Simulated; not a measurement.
# CoMn, PBE: a self-consistent calculation at fixed positions

Program: an electronic-structure code (development build), plane waves with its own PAW datasets. The cell is a known structure type with other elements put in, at an estimated volume, with no exact symmetry. It was generated, and needn't be a real material.

## Input

Lengths are in Å, energies in eV and positions fractional. Keys for the starting density, mixing and convergence are left out.

```yaml
crystal:
  lattice:
    - [2.92809757, 0.05726769, 0.03195295]
    - [-0.1378543, 2.81671712, -0.01838096]
    - [0.06091665, 0.04293701, 2.82331303]
  atoms:
    - { symbol: Co, position: [0.009662382, 0.978733601, 0.96429088], spin: 2.27, spin_axis: [0.0, 0.0, 1.0] }
    - { symbol: Mn, position: [0.486143333, 0.504344638, 0.48705125], spin: 3.41, spin_axis: [0.72812, 0.0, 0.68545] }
kpoints:
  mp_grid: { grid: [6, 6, 6], shift: [0.5, 0.0, 0.0] }
magnetization:
  noncollinear: true
  spin_orbit: false
scf:
  occupations: { method: fermi_dirac, width: 0.1086 }
hamiltonian:
  pseudopotentials: { kind: paw }
  xc: pbe
basis:
  ecutwfc: 420
```

## Result

The moments were held by a constraint that the input above leaves out: spin_locking {"lock_directions": true}.

- Free energy: -9024.8948 eV per cell, -4512.4474 eV per atom (its zero depends on the PAW datasets)
- Energy extrapolated to zero smearing: -9024.8608 eV per cell
- Valence electrons: 32
- k-points at the start of the run: 108
- Spin: spinor wavefunctions
- Total spin moment of the cell: about (2.1, 0.0, 3.2) μB

Electrons near each atom are the smooth valence density's integral over a sphere (radii in Å: Co 1.39, Mn 1.40). The spheres may overlap, only waves up to 11 Å⁻¹ are summed, and the values aren't ionic charges. The spin moments are the program's own, under a smooth weight round each atom that overlaps its neighbours', so an atom can show some of a neighbour's spin and they needn't add up to the total.

| Atom | Electrons | Spin moment (x, y, z), μB |
|---|---|---|
| Co 1 | 16.94 | 0.08, 0.00, 1.30 |
| Mn 2 | 14.80 | 1.98, 0.00, 1.88 |

Long-wave Fourier components of the smooth valence density, as its integral over the cell times exp(-iG·r), in electrons:

| h k l | d, Å | Re | Im |
|---|---|---|---|
| 1 0 0 | 2.926 | 2.22 | -1.66 |
| 0 0 1 | 2.823 | 1.92 | 1.91 |
| 0 1 0 | 2.819 | 2.09 | 1.90 |
| 1 0 1 | 2.066 | 17.2 | 2.88 |
| 1 -1 0 | 2.061 | 17.2 | -1.01 |
| 0 1 1 | 2.003 | 16.4 | 3.74 |
| 1 1 0 | 2.001 | 16.9 | 1.14 |
| 1 0 -1 | 1.999 | 16.6 | -2.63 |
| 0 1 -1 | 1.986 | 16.8 | -1.66 |
| 1 -1 1 | 1.678 | 2.05 | -0.94 |
| 1 1 1 | 1.655 | 1.64 | 1.47 |
| 1 -1 -1 | 1.651 | 1.24 | -3.40 |
| 1 1 -1 | 1.611 | 1.82 | -1.03 |
| 2 0 0 | 1.463 | 11.7 | 0.04 |
